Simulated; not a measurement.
# Na2Cl8Mn3, PBE: a self-consistent calculation at fixed positions

Program: an electronic-structure code (development build), plane waves with its own PAW datasets. The cell is disordered. It was generated, and needn't be a real material.

## Input

Lengths are in Å, energies in eV and positions fractional. Keys for the starting density, mixing and convergence are left out.

```yaml
crystal:
  lattice:
    - [6.559314, -0.28613, 0.990451]
    - [0.420605, 6.525355, -0.804234]
    - [0.240762, 0.018171, 7.915395]
  atoms:
    - { symbol: Na, position: [0.063943, 0.258367, 0.374613] }
    - { symbol: Na, position: [0.727627, 0.805311, 0.557575] }
    - { symbol: Cl, position: [0.839394, 0.198039, 0.072721] }
    - { symbol: Cl, position: [0.838059, 0.253113, 0.751436] }
    - { symbol: Cl, position: [0.537398, 0.222588, 0.375711] }
    - { symbol: Cl, position: [0.142783, 0.972895, 0.646742] }
    - { symbol: Cl, position: [0.769661, 0.658739, 0.17223] }
    - { symbol: Cl, position: [0.899832, 0.82838, 0.897941] }
    - { symbol: Mn, position: [0.352253, 0.822176, 0.907977] }
    - { symbol: Mn, position: [0.444196, 0.393454, 0.066509] }
    - { symbol: Mn, position: [0.350967, 0.818547, 0.306481] }
    - { symbol: Cl, position: [0.451826, 0.195229, 0.716517] }
    - { symbol: Cl, position: [0.138396, 0.537988, 0.695055] }
kpoints:
  mp_grid: { grid: [3, 3, 3], shift: [0.5, 0.0, 0.0] }
magnetization:
  spin_polarized: false
scf:
  occupations: { method: fermi_dirac }
  lower_state_search: "off"
hamiltonian:
  pseudopotentials: { kind: paw }
  xc: pbe
basis:
  ecutwfc: 420
```

## Result

- Free energy: -23294.5094 eV per cell, -1791.8853 eV per atom (its zero depends on the PAW datasets)
- Energy extrapolated to zero smearing: -23293.8628 eV per cell
- Valence electrons: 119
- k-points at the start of the run: 14
- Spin: not polarised

Electrons near each atom are the smooth valence density's integral over a sphere (radii in Å: Na 1.40, Cl 1.28, Mn 1.40). The spheres may overlap, only waves up to 11 Å⁻¹ are summed, and the values aren't ionic charges.

| Atom | Electrons |
|---|---|
| Na 1 | 8.13 |
| Na 2 | 8.10 |
| Cl 3 | 6.08 |
| Cl 4 | 6.10 |
| Cl 5 | 6.10 |
| Cl 6 | 6.12 |
| Cl 7 | 6.07 |
| Cl 8 | 6.08 |
| Mn 9 | 13.64 |
| Mn 10 | 13.62 |
| Mn 11 | 13.67 |
| Cl 12 | 6.06 |
| Cl 13 | 6.08 |

Long-wave Fourier components of the smooth valence density, as its integral over the cell times exp(-iG·r), in electrons:

| h k l | d, Å | Re | Im |
|---|---|---|---|
| 0 0 1 | 7.735 | 7.99 | 0.34 |
| 0 1 0 | 6.540 | 7.77 | 4.96 |
| 1 0 0 | 6.531 | -14.5 | -11.5 |
| 1 0 1 | 5.504 | -11.0 | 10.3 |
| 0 1 -1 | 5.319 | -6.01 | -4.66 |
| 0 1 1 | 4.722 | -11.5 | 9.07 |
| 1 1 0 | 4.677 | 10.5 | -7.12 |
| 1 0 -1 | 4.598 | -9.71 | -11.8 |
| 1 -1 0 | 4.567 | -6.57 | 1.39 |
| 1 -1 1 | 4.354 | 3.84 | -8.17 |
| 1 1 1 | 4.082 | 8.31 | 3.12 |
| 1 1 -1 | 3.928 | 27.1 | 7.22 |
| 0 0 2 | 3.867 | -3.13 | 4.17 |
| 1 0 2 | 3.627 | 10.9 | 5.76 |

This state isn't known to be the ground state.
